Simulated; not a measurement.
# Hg2Mn2Eu, a composed functional: a self-consistent calculation at fixed positions

Program: an electronic-structure code (development build), plane waves with its own PAW datasets. The cell is a known structure type with other elements put in, at an estimated volume. It was generated, and needn't be a real material.

## Input

Lengths are in Å, energies in eV and positions fractional. Keys for the starting density, mixing and convergence are left out.

```yaml
crystal:
  lattice:
    - [4.556979, 0.0, 0.0]
    - [-2.278489, 3.946463, 0.0]
    - [0.0, 0.0, 7.638175]
  atoms:
    - { symbol: Hg, position: [0.3333, 0.6667, 0.26] }
    - { symbol: Hg, position: [0.6667, 0.3333, 0.74] }
    - { symbol: Mn, position: [0.3333, 0.6667, 0.62] }
    - { symbol: Mn, position: [0.6667, 0.3333, 0.38] }
    - { symbol: Eu, position: [0.0, 0.0, 0.0] }
kpoints:
  mp_grid: { grid: [5, 5, 3], shift: [0.0, 0.0, 0.0] }
magnetization:
  spin_polarized: false
scf:
  occupations: { method: fermi_dirac }
  lower_state_search: "off"
hamiltonian:
  pseudopotentials: { kind: paw }
  xc: { exchange: { pbe: 0.49, rpbe: 0.51 }, correlation: pbesol }
basis:
  ecutwfc: 420
```

## Result

- Free energy: -44257.4079 eV per cell, -8851.4816 eV per atom (its zero depends on the PAW datasets)
- Energy extrapolated to zero smearing: -44256.7375 eV per cell
- Valence electrons: 87
- k-points at the start of the run: 24
- Spin: not polarised

Electrons near each atom are the smooth valence density's integral over a sphere (radii in Å: Hg 1.40, Mn 1.40, Eu 1.40). The spheres may overlap, only waves up to 11 Å⁻¹ are summed, and the values aren't ionic charges.

| Atom | Electrons |
|---|---|
| Hg 1 | 18.68 |
| Hg 2 | 18.68 |
| Mn 3 | 14.01 |
| Mn 4 | 14.01 |
| Eu 5 | 14.63 |

Long-wave Fourier components of the smooth valence density, as its integral over the cell times exp(-iG·r), in electrons:

| h k l | d, Å | Re | Im |
|---|---|---|---|
| 0 0 1 | 7.638 | -7.65 | 0.00 |
| 0 1 0 | 3.946 | -15.2 | 0.00 |
| 1 0 0 | 3.946 | -15.2 | 0.00 |
| 1 -1 0 | 3.946 | -15.2 | 0.00 |
| 0 0 2 | 3.819 | -16.3 | 0.00 |
| 0 1 1 | 3.506 | 30.7 | 0.00 |
| 0 1 -1 | 3.506 | 9.07 | 0.00 |
| 1 0 1 | 3.506 | 9.07 | 0.00 |
| 1 0 -1 | 3.506 | 30.7 | 0.00 |
| 1 -1 1 | 3.506 | 30.8 | 0.00 |
| 1 -1 -1 | 3.506 | 9.09 | 0.00 |
| 0 1 2 | 2.744 | 34.1 | 0.00 |
| 0 1 -2 | 2.744 | 5.26 | 0.00 |
| 1 0 2 | 2.744 | 5.26 | 0.00 |

This state isn't known to be the ground state.
